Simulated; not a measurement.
# SrFeO2, r2SCAN: a self-consistent calculation at fixed positions

Program: an electronic-structure code (development build), plane waves with its own PAW datasets. The cell is strained, with displaced atoms. It was generated, and needn't be a real material.

## Input

Lengths are in Å, energies in eV and positions fractional. Keys for the starting density, mixing and convergence are left out.

```yaml
crystal:
  lattice:
    - [4.132336, -0.102987, -0.011015]
    - [-0.102987, 3.964447, 0.000984]
    - [-0.00959, 0.000857, 3.510702]
  atoms:
    - { symbol: Sr, position: [0.465703, 0.514797, 0.487212] }
    - { symbol: Fe, position: [0.005434, 0.035764, 0.015943] }
    - { symbol: O, position: [0.482153, 0.999634, 0.95257] }
    - { symbol: O, position: [0.001488, 0.462888, 0.96926] }
kpoints:
  mp_grid: { grid: [4, 5, 5], shift: [0.5, 0.5, 0.5] }
magnetization:
  spin_polarized: true
scf:
  occupations: { method: methfessel_paxton, width: 0.0412 }
hamiltonian:
  pseudopotentials: { kind: paw }
  xc: r2scan
basis:
  ecutwfc: 500
```

## Result

- Free energy: -9181.0445 eV per cell, -2295.2611 eV per atom (its zero depends on the PAW datasets)
- Energy extrapolated to zero smearing: -9181.0445 eV per cell
- Valence electrons: 38
- k-points at the start of the run: 50
- Spin: collinear
- Total spin moment of the cell: about 3.8 μB

Electrons near each atom are the smooth valence density's integral over a sphere (radii in Å: Sr 1.40, Fe 1.40, O 0.95). The spheres may overlap, only waves up to 11 Å⁻¹ are summed, and the values aren't ionic charges. The spin moments are the program's own, from other spheres that don't overlap.

| Atom | Electrons | Spin moment, μB |
|---|---|---|
| Sr 1 | 8.09 | -0.01 |
| Fe 2 | 16.05 | 2.98 |
| O 3 | 5.68 | 0.15 |
| O 4 | 5.78 | 0.18 |

Long-wave Fourier components of the smooth valence density, as the integral over the cell of the density times exp(-iG·r), in electrons:

| h k l | d, Å | Re | Im |
|---|---|---|---|
| 1 0 0 | 4.128 | 6.83 | -2.47 |
| 0 1 0 | 3.961 | 6.58 | -3.52 |
| 0 0 1 | 3.511 | 16.2 | 0.77 |
| 1 -1 0 | 2.933 | 6.49 | 4.12 |
| 1 1 0 | 2.788 | 6.22 | -3.78 |
| 1 0 -1 | 2.682 | 14.5 | 1.17 |
| 1 0 1 | 2.667 | 14.4 | -1.15 |
| 0 1 1 | 2.627 | 13.9 | -3.85 |
| 0 1 -1 | 2.627 | 14.0 | -3.34 |
| 1 -1 -1 | 2.256 | -0.71 | 4.18 |
| 1 -1 1 | 2.247 | -0.29 | -1.51 |
| 1 1 -1 | 2.187 | -0.60 | -1.05 |
| 1 1 1 | 2.180 | -0.53 | -6.50 |
| 2 0 0 | 2.064 | 17.3 | 1.08 |

This state isn't known to be the ground state.
